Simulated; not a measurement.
# Pr9Sn4, r2SCAN: a self-consistent calculation at fixed positions

Program: an electronic-structure code (development build), plane waves with its own PAW datasets. The system is an isolated atom, molecule or cluster in a periodic box.

## Input

Lengths are in Å, energies in eV and positions fractional. Keys for the starting density, mixing and convergence are left out.

```yaml
crystal:
  lattice:
    - [13.339044, 0.0, 0.0]
    - [0.0, 14.031865, 0.0]
    - [0.0, 0.0, 13.334656]
  atoms:
    - { symbol: Pr, position: [0.591230424, 0.582066722, 0.719537411] }
    - { symbol: Pr, position: [0.719629674, 0.61168568, 0.533866344] }
    - { symbol: Sn, position: [0.509352475, 0.733472909, 0.561234542] }
    - { symbol: Pr, position: [0.280370326, 0.622884085, 0.528077055] }
    - { symbol: Pr, position: [0.425624364, 0.660071071, 0.340734456] }
    - { symbol: Pr, position: [0.500884612, 0.49688495, 0.504539606] }
    - { symbol: Pr, position: [0.571209268, 0.344650648, 0.670707163] }
    - { symbol: Sn, position: [0.364047245, 0.462552731, 0.70880311] }
    - { symbol: Pr, position: [0.282982245, 0.389152807, 0.485337601] }
    - { symbol: Pr, position: [0.710851286, 0.383824755, 0.470265874] }
    - { symbol: Sn, position: [0.630108586, 0.539471457, 0.299299417] }
    - { symbol: Pr, position: [0.425653392, 0.428276012, 0.280462589] }
    - { symbol: Sn, position: [0.502059648, 0.266527091, 0.45781799] }
kpoints:
  mp_grid: { grid: [1, 1, 1], shift: [0.0, 0.0, 0.0] }
magnetization:
  spin_polarized: false
scf:
  occupations: { method: fermi_dirac }
  lower_state_search: standard
hamiltonian:
  pseudopotentials: { kind: paw }
  xc: r2scan
basis:
  ecutwfc: 500
```

## Result

- Free energy: -86669.6500 eV per cell, -6666.8962 eV per atom (its zero depends on the PAW datasets)
- Energy extrapolated to zero smearing: -86668.2398 eV per cell
- Valence electrons: 173
- k-points at the start of the run: 1
- Spin: not polarised

Electrons near each atom are the smooth valence density's integral over a sphere (radii in Å: Pr 1.40, Sn 1.40). The spheres may overlap, only waves up to 11 Å⁻¹ are summed, and the values aren't ionic charges.

| Atom | Electrons |
|---|---|
| Pr 1 | 10.49 |
| Pr 2 | 10.49 |
| Sn 3 | 12.22 |
| Pr 4 | 10.44 |
| Pr 5 | 10.47 |
| Pr 6 | 10.60 |
| Pr 7 | 10.47 |
| Sn 8 | 12.20 |
| Pr 9 | 10.44 |
| Pr 10 | 10.46 |
| Sn 11 | 12.25 |
| Pr 12 | 10.46 |
| Sn 13 | 12.24 |

Long-wave Fourier components of the smooth valence density, as its integral over the cell times exp(-iG·r), in electrons:

| h k l | d, Å | Re | Im |
|---|---|---|---|
| 0 1 0 | 14.032 | -114 | 1.29 |
| 1 0 0 | 13.339 | -112 | 1.53 |
| 0 0 1 | 13.335 | -112 | 3.90 |
| 1 1 0 | 9.668 | 67.4 | -0.70 |
| 1 -1 0 | 9.668 | 70.1 | -0.94 |
| 0 1 1 | 9.666 | 65.6 | -2.35 |
| 0 1 -1 | 9.666 | 68.1 | 1.22 |
| 1 0 1 | 9.431 | 66.0 | -2.45 |
| 1 0 -1 | 9.431 | 67.3 | 0.77 |
| 1 1 1 | 7.827 | -40.6 | -1.90 |
| 1 1 -1 | 7.827 | -32.5 | 2.07 |
| 1 -1 1 | 7.827 | -36.1 | 3.01 |
| 1 -1 -1 | 7.827 | -28.6 | -1.05 |
| 0 2 0 | 7.016 | 18.8 | -0.57 |

This state isn't known to be the ground state.
